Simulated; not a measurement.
# Au2YbSi2, r2SCAN: a self-consistent calculation at fixed positions

Program: an electronic-structure code (development build), plane waves with its own PAW datasets. The cell is strained, with displaced atoms. It was generated, and needn't be a real material.

## Input

Lengths are in Å, energies in eV and positions fractional. Keys for the starting density, mixing and convergence are left out.

```yaml
crystal:
  lattice:
    - [0.011503, 4.356367, -0.008628]
    - [4.351739, 0.011503, -0.000176]
    - [2.181827, 2.194048, -5.095455]
  atoms:
    - { symbol: Au, position: [0.741143, 0.316004, 0.457185] }
    - { symbol: Au, position: [0.323093, 0.767195, 0.472796] }
    - { symbol: Yb, position: [0.052238, 0.914459, 0.023584] }
    - { symbol: Si, position: [0.451098, 0.340966, 0.212717] }
    - { symbol: Si, position: [0.567868, 0.638732, 0.81311] }
kpoints:
  mp_grid: { grid: [5, 5, 4], shift: [0.5, 0.5, 0.5] }
magnetization:
  spin_polarized: false
scf:
  occupations: { method: fermi_dirac }
hamiltonian:
  pseudopotentials: { kind: paw }
  xc: r2scan
basis:
  ecutwfc: 500
```

## Result

- Free energy: -41411.8987 eV per cell, -8282.3797 eV per atom (its zero depends on the PAW datasets)
- Energy extrapolated to zero smearing: -41411.8404 eV per cell
- Valence electrons: 70
- k-points at the start of the run: 50
- Spin: not polarised

Electrons near each atom are the smooth valence density's integral over a sphere (radii in Å: Au 1.40, Yb 1.40, Si 1.40). The spheres may overlap, only waves up to 11 Å⁻¹ are summed, and the values aren't ionic charges.

| Atom | Electrons |
|---|---|
| Au 1 | 18.10 |
| Au 2 | 18.06 |
| Yb 3 | 22.07 |
| Si 4 | 4.01 |
| Si 5 | 3.57 |

Long-wave Fourier components of the smooth valence density, as its integral over the cell times exp(-iG·r), in electrons:

| h k l | d, Å | Re | Im |
|---|---|---|---|
| 0 0 1 | 5.091 | -9.02 | -10.1 |
| 1 0 1 | 4.011 | 23.0 | -8.23 |
| 0 1 1 | 4.002 | 16.7 | 7.16 |
| 0 1 0 | 4.002 | 9.64 | 10.8 |
| 1 0 0 | 3.999 | 7.06 | -4.44 |
| 1 1 1 | 3.087 | -4.09 | 6.59 |
| 1 -1 0 | 3.071 | -9.27 | -14.3 |
| 1 0 2 | 2.683 | 5.92 | -10.9 |
| 0 1 2 | 2.676 | 13.6 | 3.45 |
| 0 1 -1 | 2.676 | 16.2 | 7.84 |
| 1 0 -1 | 2.672 | 18.9 | -4.50 |
| 1 1 2 | 2.643 | 35.9 | -1.83 |
| 1 1 0 | 2.636 | 33.5 | -6.05 |
| 1 -1 1 | 2.633 | 25.3 | -7.62 |

This state isn't known to be the ground state.
